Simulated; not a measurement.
# GeNiK, r2SCAN: a self-consistent calculation at fixed positions

Program: an electronic-structure code (development build), plane waves with its own PAW datasets. The cell is a known structure type with other elements put in, then strained and with its atoms displaced. It was generated, and needn't be a real material.

## Input

Lengths are in Å, energies in eV and positions fractional. Keys for the starting density, mixing and convergence are left out.

```yaml
crystal:
  lattice:
    - [0.058914, 3.425226, 3.437986]
    - [3.26245, 0.109055, 3.387844]
    - [3.345885, 3.458519, 0.02562]
  atoms:
    - { symbol: Ge, position: [0.057867, 0.887552, 0.984228] }
    - { symbol: Ni, position: [0.293246, 0.301683, 0.205371] }
    - { symbol: K, position: [0.451292, 0.444975, 0.536826] }
kpoints:
  mp_grid: { grid: [5, 5, 5], shift: [0.5, 0.0, 0.5] }
magnetization:
  spin_polarized: false
scf:
  occupations: { method: fermi_dirac }
  lower_state_search: "off"
hamiltonian:
  pseudopotentials: { kind: paw }
  xc: r2scan
basis:
  ecutwfc: 500
```

## Result

- Free energy: -11688.2505 eV per cell, -3896.0835 eV per atom (its zero depends on the PAW datasets)
- Energy extrapolated to zero smearing: -11688.2122 eV per cell
- Valence electrons: 41
- k-points at the start of the run: 63
- Spin: not polarised

Electrons near each atom are the smooth valence density's integral over a sphere (radii in Å: Ge 1.40, Ni 1.38, K 1.40). The spheres may overlap, only waves up to 11 Å⁻¹ are summed, and the values aren't ionic charges.

| Atom | Electrons |
|---|---|
| Ge 1 | 12.77 |
| Ni 2 | 17.42 |
| K 3 | 8.02 |

Long-wave Fourier components of the smooth valence density, as its integral over the cell times exp(-iG·r), in electrons:

| h k l | d, Å | Re | Im |
|---|---|---|---|
| 1 1 1 | 3.945 | 9.11 | 16.7 |
| 0 0 1 | 3.908 | 9.20 | -12.0 |
| 1 0 0 | 3.852 | 0.38 | -20.2 |
| 0 1 0 | 3.777 | -2.31 | -9.22 |
| 1 1 0 | 3.399 | 2.24 | 14.9 |
| 1 0 1 | 3.384 | 1.08 | -2.47 |
| 0 1 1 | 3.272 | -1.80 | 8.59 |
| 2 1 1 | 2.426 | 21.5 | -3.38 |
| 1 1 2 | 2.405 | 23.1 | 4.67 |
| 0 1 -1 | 2.372 | 19.7 | -0.05 |
| 1 0 -1 | 2.367 | 20.8 | -7.96 |
| 1 2 1 | 2.348 | 15.6 | 3.02 |
| 1 -1 0 | 2.304 | 19.3 | -6.51 |
| 2 1 2 | 2.071 | 1.35 | -10.5 |

This state isn't known to be the ground state.
